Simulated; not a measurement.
# SBa, PBE: a self-consistent calculation at fixed positions

Program: an electronic-structure code (development build), plane waves with its own PAW datasets. The cell matches entry 9008600 of the Crystallography Open Database, at 0.995 times its volume per atom.

## Input

Lengths are in Å, energies in eV and positions fractional. Keys for the starting density, mixing and convergence are left out.

```yaml
crystal:
  lattice:
    - [0.0, 3.188419, 3.188419]
    - [3.188419, 0.0, 3.188419]
    - [3.188419, 3.188419, 0.0]
  atoms:
    - { symbol: S, position: [0.5, 0.5, 0.5] }
    - { symbol: Ba, position: [0.0, 0.0, 0.0] }
kpoints:
  mp_grid: { grid: [5, 5, 5], shift: [0.0, 0.0, 0.0] }
magnetization:
  spin_polarized: false
scf:
  occupations: { method: gaussian, width: 0.053 }
  lower_state_search: "off"
hamiltonian:
  pseudopotentials: { kind: paw }
  xc: pbe
basis:
  ecutwfc: 420
```

## Result

- Free energy: -6855.8583 eV per cell, -3427.9291 eV per atom (its zero depends on the PAW datasets)
- Energy extrapolated to zero smearing: -6855.8583 eV per cell
- Valence electrons: 16
- k-points at the start of the run: 10
- Spin: not polarised

Electrons near each atom are the smooth valence density's integral over a sphere (radii in Å: S 1.32, Ba 1.40). The spheres may overlap, only waves up to 11 Å⁻¹ are summed, and the values aren't ionic charges.

| Atom | Electrons |
|---|---|
| S 1 | 5.33 |
| Ba 2 | 7.37 |

Long-wave Fourier components of the smooth valence density, as its integral over the cell times exp(-iG·r), in electrons:

| h k l | d, Å | Re | Im |
|---|---|---|---|
| 0 0 1 | 3.682 | 1.06 | 0.00 |
| 0 1 0 | 3.682 | 1.06 | 0.00 |
| 1 0 0 | 3.682 | 1.06 | 0.00 |
| 1 1 1 | 3.682 | 1.06 | 0.00 |
| 0 1 1 | 3.188 | 6.86 | 0.00 |
| 1 0 1 | 3.188 | 6.86 | 0.00 |
| 1 1 0 | 3.188 | 6.86 | 0.00 |
| 0 1 -1 | 2.255 | 2.89 | 0.00 |
| 1 0 -1 | 2.255 | 2.89 | 0.00 |
| 1 1 2 | 2.255 | 2.89 | 0.00 |
| 1 2 1 | 2.255 | 2.89 | 0.00 |
| 1 -1 0 | 2.255 | 2.89 | 0.00 |
| 2 1 1 | 2.255 | 2.89 | 0.00 |
| 0 1 2 | 1.923 | 0.20 | 0.00 |

This state isn't known to be the ground state.
